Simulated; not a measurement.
# Co2Cu4Ag6, PBE: a self-consistent calculation at fixed positions

Program: an electronic-structure code (development build), plane waves with its own PAW datasets. The cell is a known structure type with other elements put in, at an estimated volume. It was generated, and needn't be a real material.

## Input

Lengths are in Å, energies in eV and positions fractional. Keys for the starting density, mixing and convergence are left out.

```yaml
crystal:
  lattice:
    - [11.089035, 0.0, 0.0]
    - [0.0, 4.691021, 0.0]
    - [0.0, 0.0, 3.769223]
  atoms:
    - { symbol: Co, position: [0.25, 0.25, 0.3432] }
    - { symbol: Co, position: [0.75, 0.75, 0.6568] }
    - { symbol: Cu, position: [0.0843, 0.75, 0.8067] }
    - { symbol: Cu, position: [0.4157, 0.75, 0.8067] }
    - { symbol: Cu, position: [0.5843, 0.25, 0.1933] }
    - { symbol: Cu, position: [0.9157, 0.25, 0.1933] }
    - { symbol: Ag, position: [0.25, 0.75, 0.437] }
    - { symbol: Ag, position: [0.75, 0.25, 0.563] }
    - { symbol: Ag, position: [0.09, 0.25, 0.866] }
    - { symbol: Ag, position: [0.41, 0.25, 0.866] }
    - { symbol: Ag, position: [0.59, 0.75, 0.134] }
    - { symbol: Ag, position: [0.91, 0.75, 0.134] }
kpoints:
  mp_grid: { grid: [2, 4, 5], shift: [0.5, 0.5, 0.0] }
magnetization:
  spin_polarized: false
scf:
  occupations: { method: fermi_dirac }
  lower_state_search: "off"
hamiltonian:
  pseudopotentials: { kind: paw }
  xc: pbe
basis:
  ecutwfc: 420
```

## Result

- Free energy: -82283.5597 eV per cell, -6856.9633 eV per atom (its zero depends on the PAW datasets)
- Energy extrapolated to zero smearing: -82283.2914 eV per cell
- Valence electrons: 224
- k-points at the start of the run: 6
- Spin: not polarised

Electrons near each atom are the smooth valence density's integral over a sphere (radii in Å: Co 1.39, Cu 1.40, Ag 1.40). The spheres may overlap, only waves up to 11 Å⁻¹ are summed, and the values aren't ionic charges.

| Atom | Electrons |
|---|---|
| Co 1 | 16.61 |
| Co 2 | 16.61 |
| Cu 3 | 18.87 |
| Cu 4 | 18.87 |
| Cu 5 | 18.87 |
| Cu 6 | 18.87 |
| Ag 7 | 18.31 |
| Ag 8 | 18.31 |
| Ag 9 | 18.32 |
| Ag 10 | 18.32 |
| Ag 11 | 18.32 |
| Ag 12 | 18.32 |

Long-wave Fourier components of the smooth valence density, as its integral over the cell times exp(-iG·r), in electrons:

| h k l | d, Å | Re | Im |
|---|---|---|---|
| 2 0 0 | 5.545 | -1.66 | 0.00 |
| 1 1 0 | 4.320 | 2.14 | 0.00 |
| 1 -1 0 | 4.320 | -2.14 | 0.00 |
| 0 0 1 | 3.769 | 18.7 | 0.00 |
| 1 0 1 | 3.569 | 18.6 | 0.00 |
| 1 0 -1 | 3.569 | -18.6 | 0.00 |
| 2 0 1 | 3.117 | 62.9 | 0.00 |
| 2 0 -1 | 3.117 | 62.9 | 0.00 |
| 0 1 1 | 2.938 | -28.3 | 0.00 |
| 0 1 -1 | 2.938 | 28.3 | 0.00 |
| 3 1 0 | 2.903 | 8.74 | 0.00 |
| 3 -1 0 | 2.903 | -8.74 | 0.00 |
| 1 1 1 | 2.840 | -16.0 | 0.00 |
| 1 1 -1 | 2.840 | -16.0 | 0.00 |

This state isn't known to be the ground state.
